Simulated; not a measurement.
# BaAlGeC, a composed functional: a self-consistent calculation at fixed positions

Program: an electronic-structure code (development build), plane waves with its own PAW datasets. The cell is a known structure type with other elements put in, then strained and with its atoms displaced. It was generated, and needn't be a real material.

## Input

Lengths are in Å, energies in eV and positions fractional. Keys for the starting density, mixing and convergence are left out.

```yaml
crystal:
  lattice:
    - [2.166831, 3.770442, -0.00731]
    - [-2.156157, 3.76428, 0.018123]
    - [-0.030533, 0.007495, 5.068248]
  atoms:
    - { symbol: Ba, position: [0.009409, 0.001276, 0.00534] }
    - { symbol: Al, position: [0.67355, 0.650528, 0.529919] }
    - { symbol: Ge, position: [0.323885, 0.33881, 0.45886] }
    - { symbol: C, position: [0.694846, 0.631382, 0.862997] }
kpoints:
  mp_grid: { grid: [5, 5, 4], shift: [0.5, 0.5, 0.0] }
magnetization:
  spin_polarized: false
scf:
  occupations: { method: fermi_dirac }
  lower_state_search: "off"
hamiltonian:
  pseudopotentials: { kind: paw }
  xc:
    exchange: { pbe: { weight: 1.0, kappa: 1.286, mu: 0.1715 } }
    correlation: lyp
basis:
  ecutwfc: 420
```

## Result

- Free energy: -10954.4592 eV per cell, -2738.6148 eV per atom (its zero depends on the PAW datasets)
- Energy extrapolated to zero smearing: -10954.4131 eV per cell
- Valence electrons: 31
- k-points at the start of the run: 51
- Spin: not polarised

Electrons near each atom are the smooth valence density's integral over a sphere (radii in Å: Ba 1.40, Al 1.40, Ge 1.40, C 1.06). The spheres may overlap, only waves up to 11 Å⁻¹ are summed, and the values aren't ionic charges.

| Atom | Electrons |
|---|---|
| Ba 1 | 7.53 |
| Al 2 | 2.93 |
| Ge 3 | 12.98 |
| C 4 | 3.75 |

Long-wave Fourier components of the smooth valence density, as its integral over the cell times exp(-iG·r), in electrons:

| h k l | d, Å | Re | Im |
|---|---|---|---|
| 0 0 1 | 5.068 | -4.43 | -0.38 |
| 1 1 0 | 3.767 | -2.66 | 5.29 |
| 1 0 0 | 3.754 | -1.49 | -6.21 |
| 0 1 0 | 3.745 | -3.56 | -6.14 |
| 1 0 -1 | 3.030 | 11.6 | 9.03 |
| 0 1 1 | 3.029 | 4.09 | 8.61 |
| 1 1 1 | 3.028 | 11.8 | -9.01 |
| 1 1 -1 | 3.019 | 3.96 | -9.51 |
| 1 0 1 | 3.004 | 3.22 | 9.56 |
| 0 1 -1 | 2.995 | 11.2 | 8.87 |
| 0 0 2 | 2.534 | 9.79 | 5.97 |
| 2 1 0 | 2.174 | 10.5 | 0.27 |
| 1 2 0 | 2.169 | 10.4 | 0.23 |
| 1 -1 0 | 2.161 | 10.3 | 0.06 |

This state isn't known to be the ground state.
